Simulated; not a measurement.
# Pt2Cu2AsSbS4, r2SCAN: a self-consistent calculation at fixed positions

Program: an electronic-structure code (development build), plane waves with its own PAW datasets. The cell is a crystal's, with a point defect. It was generated, and needn't be a real material.

## Input

Lengths are in Å, energies in eV and positions fractional. Keys for the starting density, mixing and convergence are left out.

```yaml
crystal:
  lattice:
    - [-5.813816, 0.007071, -0.150439]
    - [0.096557, -0.126961, 3.719838]
    - [0.038686, 7.904731, 1.591597]
  atoms:
    - { symbol: Pt, position: [0.744146, 0.867443, 0.35186] }
    - { symbol: Pt, position: [0.268386, 0.183229, 0.672299] }
    - { symbol: Cu, position: [0.760736, 0.591717, 0.876722] }
    - { symbol: Cu, position: [0.270111, 0.457719, 0.130531] }
    - { symbol: As, position: [0.151313, 0.877209, 0.47455] }
    - { symbol: Sb, position: [0.652642, 0.22169, 0.552632] }
    - { symbol: S, position: [0.343581, 0.61418, 0.834036] }
    - { symbol: S, position: [0.839183, 0.414255, 0.17301] }
    - { symbol: S, position: [0.326993, 0.909542, 0.219697] }
    - { symbol: S, position: [0.89422, 0.166352, 0.78787] }
kpoints:
  mp_grid: { grid: [3, 5, 3], shift: [0.0, 0.0, 0.5] }
magnetization:
  spin_polarized: false
scf:
  occupations: { method: fermi_dirac, width: 0.0155 }
  lower_state_search: "off"
hamiltonian:
  pseudopotentials: { kind: paw }
  xc: r2scan
basis:
  ecutwfc: 500
```

## Result

- Free energy: -53323.6860 eV per cell, -5332.3686 eV per atom (its zero depends on the PAW datasets)
- Energy extrapolated to zero smearing: -53323.6846 eV per cell
- Valence electrons: 128
- k-points at the start of the run: 23
- Spin: not polarised

Electrons near each atom are the smooth valence density's integral over a sphere (radii in Å: Pt 1.40, Cu 1.40, As 1.40, Sb 1.40, S 1.32). The spheres may overlap, only waves up to 11 Å⁻¹ are summed, and the values aren't ionic charges.

| Atom | Electrons |
|---|---|
| Pt 1 | 17.34 |
| Pt 2 | 17.65 |
| Cu 3 | 19.00 |
| Cu 4 | 19.25 |
| As 5 | 14.43 |
| Sb 6 | 13.61 |
| S 7 | 5.62 |
| S 8 | 5.48 |
| S 9 | 5.85 |
| S 10 | 5.82 |

Long-wave Fourier components of the smooth valence density, as its integral over the cell times exp(-iG·r), in electrons:

| h k l | d, Å | Re | Im |
|---|---|---|---|
| 0 0 1 | 7.954 | -11.6 | 2.76 |
| 1 0 0 | 5.808 | -1.55 | -1.32 |
| 1 0 -1 | 4.691 | 4.39 | 0.40 |
| 1 0 1 | 4.690 | -4.44 | -1.44 |
| 0 0 2 | 3.977 | -3.15 | -0.68 |
| 0 1 0 | 3.668 | -6.01 | -0.58 |
| 0 1 1 | 3.560 | -24.2 | 3.02 |
| 1 0 -2 | 3.282 | 42.8 | -4.64 |
| 1 0 2 | 3.281 | -39.5 | 10.9 |
| 1 -1 0 | 3.175 | 15.1 | -8.27 |
| 0 1 -1 | 3.141 | -47.9 | 5.90 |
| 1 -1 -1 | 3.105 | -15.5 | 8.41 |
| 1 1 0 | 3.032 | -8.24 | 5.63 |
| 1 1 1 | 2.970 | 8.86 | -9.25 |

This state isn't known to be the ground state.
